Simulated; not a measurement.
# Bi2InLu, a composed functional: a self-consistent calculation at fixed positions

Program: an electronic-structure code (development build), plane waves with its own PAW datasets. The cell is disordered. It was generated, and needn't be a real material.

## Input

Lengths are in Å, energies in eV and positions fractional. Keys for the starting density, mixing and convergence are left out.

```yaml
crystal:
  lattice:
    - [5.785691, 0.337246, 0.095261]
    - [-0.191295, 5.087495, 0.118189]
    - [-0.867022, 0.353799, 3.939792]
  atoms:
    - { symbol: Bi, position: [0.840706, 0.144325, 0.495549] }
    - { symbol: Bi, position: [0.367747, 0.121688, 0.886782] }
    - { symbol: In, position: [0.660192, 0.625693, 0.023524] }
    - { symbol: Lu, position: [0.203069, 0.645396, 0.367797] }
kpoints:
  mp_grid: { grid: [3, 4, 5], shift: [0.0, 0.0, 0.0] }
magnetization:
  spin_polarized: false
scf:
  occupations: { method: methfessel_paxton, width: 0.0142 }
  lower_state_search: "off"
hamiltonian:
  pseudopotentials: { kind: paw }
  xc: { exchange: { b88: 0.43, rpw86: 0.57 }, correlation: pbe }
basis:
  ecutwfc: 420
```

## Result

- Free energy: -45349.7580 eV per cell, -11337.4395 eV per atom (its zero depends on the PAW datasets)
- Energy extrapolated to zero smearing: -45349.7580 eV per cell
- Valence electrons: 68
- k-points at the start of the run: 31
- Spin: not polarised

Electrons near each atom are the smooth valence density's integral over a sphere (radii in Å: Bi 1.40, In 1.40, Lu 1.40). The spheres may overlap, only waves up to 11 Å⁻¹ are summed, and the values aren't ionic charges.

| Atom | Electrons |
|---|---|
| Bi 1 | 12.84 |
| Bi 2 | 12.94 |
| In 3 | 11.52 |
| Lu 4 | 22.76 |

Long-wave Fourier components of the smooth valence density, as its integral over the cell times exp(-iG·r), in electrons:

| h k l | d, Å | Re | Im |
|---|---|---|---|
| 1 0 0 | 5.682 | -1.08 | -10.5 |
| 0 1 0 | 5.052 | -4.74 | 7.00 |
| 0 0 1 | 3.943 | -6.50 | -9.48 |
| 1 1 0 | 3.862 | 9.12 | 7.14 |
| 1 -1 0 | 3.694 | -12.0 | 4.25 |
| 1 0 -1 | 3.586 | -10.6 | 13.9 |
| 0 1 1 | 3.314 | 16.3 | 11.4 |
| 1 -1 -1 | 3.049 | 11.4 | -30.4 |
| 1 0 1 | 2.977 | -22.7 | -0.39 |
| 0 1 -1 | 2.936 | -12.7 | -13.6 |
| 2 0 0 | 2.841 | -20.6 | -1.43 |
| 1 1 -1 | 2.814 | -30.0 | -5.24 |
| 1 1 1 | 2.708 | -11.0 | -27.9 |
| 2 0 -1 | 2.555 | 19.5 | -10.5 |

This state isn't known to be the ground state.
